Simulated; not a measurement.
# KSr7F16, r2SCAN: a self-consistent calculation at fixed positions

Program: an electronic-structure code (development build), plane waves with its own PAW datasets. The cell is a crystal's, with a point defect. It was generated, and needn't be a real material.

## Input

Lengths are in Å, energies in eV and positions fractional. Keys for the starting density, mixing and convergence are left out.

```yaml
crystal:
  lattice:
    - [0.0, 5.78889801, 5.78889801]
    - [5.78889801, 0.0, 5.78889801]
    - [5.78889801, 5.78889801, 0.0]
  atoms:
    - { symbol: K, position: [0.0, 0.0, 0.0] }
    - { symbol: Sr, position: [0.0, 0.0, 0.5] }
    - { symbol: Sr, position: [0.0, 0.5, 0.0] }
    - { symbol: Sr, position: [0.0, 0.5, 0.5] }
    - { symbol: Sr, position: [0.5, 0.0, 0.0] }
    - { symbol: Sr, position: [0.5, 0.0, 0.5] }
    - { symbol: Sr, position: [0.5, 0.5, 0.0] }
    - { symbol: Sr, position: [0.5, 0.5, 0.5] }
    - { symbol: F, position: [0.124223741, 0.124223741, 0.124223741], spin: 0.125 }
    - { symbol: F, position: [0.124223741, 0.124223741, 0.627328778], spin: 0.125 }
    - { symbol: F, position: [0.124223741, 0.627328778, 0.124223741], spin: 0.125 }
    - { symbol: F, position: [0.125, 0.625, 0.625] }
    - { symbol: F, position: [0.627328778, 0.124223741, 0.124223741], spin: 0.125 }
    - { symbol: F, position: [0.625, 0.125, 0.625] }
    - { symbol: F, position: [0.625, 0.625, 0.125] }
    - { symbol: F, position: [0.625, 0.625, 0.625] }
    - { symbol: F, position: [0.375, 0.375, 0.375] }
    - { symbol: F, position: [0.375, 0.375, 0.875] }
    - { symbol: F, position: [0.375, 0.875, 0.375] }
    - { symbol: F, position: [0.372671222, 0.875776259, 0.875776259], spin: 0.125 }
    - { symbol: F, position: [0.875, 0.375, 0.375] }
    - { symbol: F, position: [0.875776259, 0.372671222, 0.875776259], spin: 0.125 }
    - { symbol: F, position: [0.875776259, 0.875776259, 0.372671222], spin: 0.125 }
    - { symbol: F, position: [0.875776259, 0.875776259, 0.875776259], spin: 0.125 }
kpoints:
  mp_grid: { grid: [3, 3, 3], shift: [0.0, 0.0, 0.0] }
magnetization:
  spin_polarized: true
scf:
  occupations: { method: gaussian, width: 0.0115 }
hamiltonian:
  pseudopotentials: { kind: paw }
  xc: r2scan
basis:
  ecutwfc: 500
```

## Result

- Free energy: -39431.8564 eV per cell, -1642.9940 eV per atom (its zero depends on the PAW datasets)
- Energy extrapolated to zero smearing: -39431.8551 eV per cell
- Valence electrons: 191
- k-points at the start of the run: 4
- Spin: collinear
- Total spin moment of the cell: about 1.0 μB

Electrons near each atom are the smooth valence density's integral over a sphere (radii in Å: K 1.40, Sr 1.40, F 0.96). The spheres may overlap, only waves up to 11 Å⁻¹ are summed, and the values aren't ionic charges. The spin moments are the program's own, from other spheres that don't overlap.

| Atom | Electrons | Spin moment, μB |
|---|---|---|
| K 1 | 7.98 | 0.00 |
| Sr 2 | 8.04 | 0.00 |
| Sr 3 | 8.04 | 0.00 |
| Sr 4 | 8.04 | 0.00 |
| Sr 5 | 8.04 | 0.00 |
| Sr 6 | 8.04 | 0.00 |
| Sr 7 | 8.04 | 0.00 |
| Sr 8 | 8.04 | 0.00 |
| F 9 | 6.71 | 0.11 |
| F 10 | 6.71 | 0.11 |
| F 11 | 6.71 | 0.11 |
| F 12 | 6.75 | 0.02 |
| F 13 | 6.71 | 0.11 |
| F 14 | 6.75 | 0.02 |
| F 15 | 6.75 | 0.02 |
| F 16 | 6.75 | 0.02 |
| F 17 | 6.75 | 0.02 |
| F 18 | 6.75 | 0.02 |
| F 19 | 6.75 | 0.02 |
| F 20 | 6.71 | 0.11 |
| F 21 | 6.75 | 0.02 |
| F 22 | 6.71 | 0.11 |
| F 23 | 6.71 | 0.11 |
| F 24 | 6.71 | 0.11 |

Long-wave Fourier components of the smooth valence density, as its integral over the cell times exp(-iG·r), in electrons:

| h k l | d, Å | Re | Im |
|---|---|---|---|
| 0 0 1 | 6.684 | -0.03 | 0.00 |
| 0 1 0 | 6.684 | -0.03 | 0.00 |
| 1 0 0 | 6.684 | -0.03 | 0.00 |
| 1 1 1 | 6.684 | -0.03 | 0.00 |
| 0 1 1 | 5.789 | 0.35 | 0.00 |
| 1 0 1 | 5.789 | 0.35 | 0.00 |
| 1 1 0 | 5.789 | 0.35 | 0.00 |
| 0 1 -1 | 4.093 | 0.13 | 0.00 |
| 1 0 -1 | 4.093 | 0.13 | 0.00 |
| 1 1 2 | 4.093 | 0.13 | 0.00 |
| 1 2 1 | 4.093 | 0.13 | 0.00 |
| 1 -1 0 | 4.093 | 0.13 | 0.00 |
| 2 1 1 | 4.093 | 0.13 | 0.00 |
| 0 1 2 | 3.491 | 0.42 | 0.00 |

This state isn't known to be the ground state.
